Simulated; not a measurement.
# Li2Ta2O6, BLYP: a self-consistent calculation at fixed positions

Program: an electronic-structure code (development build), plane waves with its own PAW datasets. The cell matches entry 2101846 of the Crystallography Open Database, at 1.032 times its volume per atom.

## Input

Lengths are in Å, energies in eV and positions fractional. Keys for the starting density, mixing and convergence are left out.

```yaml
crystal:
  lattice:
    - [2.604007, 4.510268, 0.0]
    - [-2.604007, 4.510268, 0.0]
    - [0.0, -3.006845, 4.642479]
  atoms:
    - { symbol: Li, position: [0.2808, 0.2808, 0.8424] }
    - { symbol: Li, position: [0.7808, 0.7808, 0.3424] }
    - { symbol: Ta, position: [0.0009, 0.0009, 0.0027] }
    - { symbol: Ta, position: [0.5009, 0.5009, 0.5027] }
    - { symbol: O, position: [0.11927, 0.3637, 0.2094] }
    - { symbol: O, position: [0.72643, 0.11927, 0.2094] }
    - { symbol: O, position: [0.3637, 0.72643, 0.2094] }
    - { symbol: O, position: [0.22643, 0.8637, 0.7094] }
    - { symbol: O, position: [0.8637, 0.61927, 0.7094] }
    - { symbol: O, position: [0.61927, 0.22643, 0.7094] }
kpoints:
  mp_grid: { grid: [4, 4, 4], shift: [0.0, 0.0, 0.0] }
magnetization:
  spin_polarized: false
scf:
  occupations: { method: fermi_dirac }
  lower_state_search: "off"
hamiltonian:
  pseudopotentials: { kind: paw }
  xc: blyp
basis:
  ecutwfc: 420
```

## Result

- Free energy: -23752.1589 eV per cell, -2375.2159 eV per atom (its zero depends on the PAW datasets)
- Energy extrapolated to zero smearing: -23752.1589 eV per cell
- Valence electrons: 68
- k-points at the start of the run: 13
- Spin: not polarised

Electrons near each atom are the smooth valence density's integral over a sphere (radii in Å: Li 1.40, Ta 1.40, O 0.95). The spheres may overlap, only waves up to 11 Å⁻¹ are summed, and the values aren't ionic charges.

| Atom | Electrons |
|---|---|
| Li 1 | 3.14 |
| Li 2 | 3.14 |
| Ta 3 | 11.76 |
| Ta 4 | 11.76 |
| O 5 | 5.80 |
| O 6 | 5.80 |
| O 7 | 5.80 |
| O 8 | 5.80 |
| O 9 | 5.80 |
| O 10 | 5.80 |

Long-wave Fourier components of the smooth valence density, as its integral over the cell times exp(-iG·r), in electrons:

| h k l | d, Å | Re | Im |
|---|---|---|---|
| 0 1 -1 | 3.786 | 16.2 | -3.21 |
| 1 0 -1 | 3.786 | 16.2 | -3.21 |
| 1 1 0 | 3.786 | 16.2 | 3.21 |
| 0 1 1 | 2.756 | 10.2 | -3.21 |
| 1 0 1 | 2.756 | 10.2 | -3.21 |
| 1 1 -2 | 2.756 | 10.2 | 3.21 |
| 1 2 -1 | 2.604 | 2.77 | 0.00 |
| 1 -1 0 | 2.604 | 2.77 | 0.00 |
| 2 1 -1 | 2.604 | 2.77 | 0.00 |
| 0 0 2 | 2.321 | -11.4 | -8.10 |
| 1 2 -2 | 2.271 | -16.5 | 4.35 |
| 1 2 0 | 2.271 | 16.5 | 4.35 |
| 2 1 0 | 2.271 | -16.5 | -4.35 |
| 2 1 -2 | 2.271 | 16.5 | -4.35 |

This state isn't known to be the ground state.
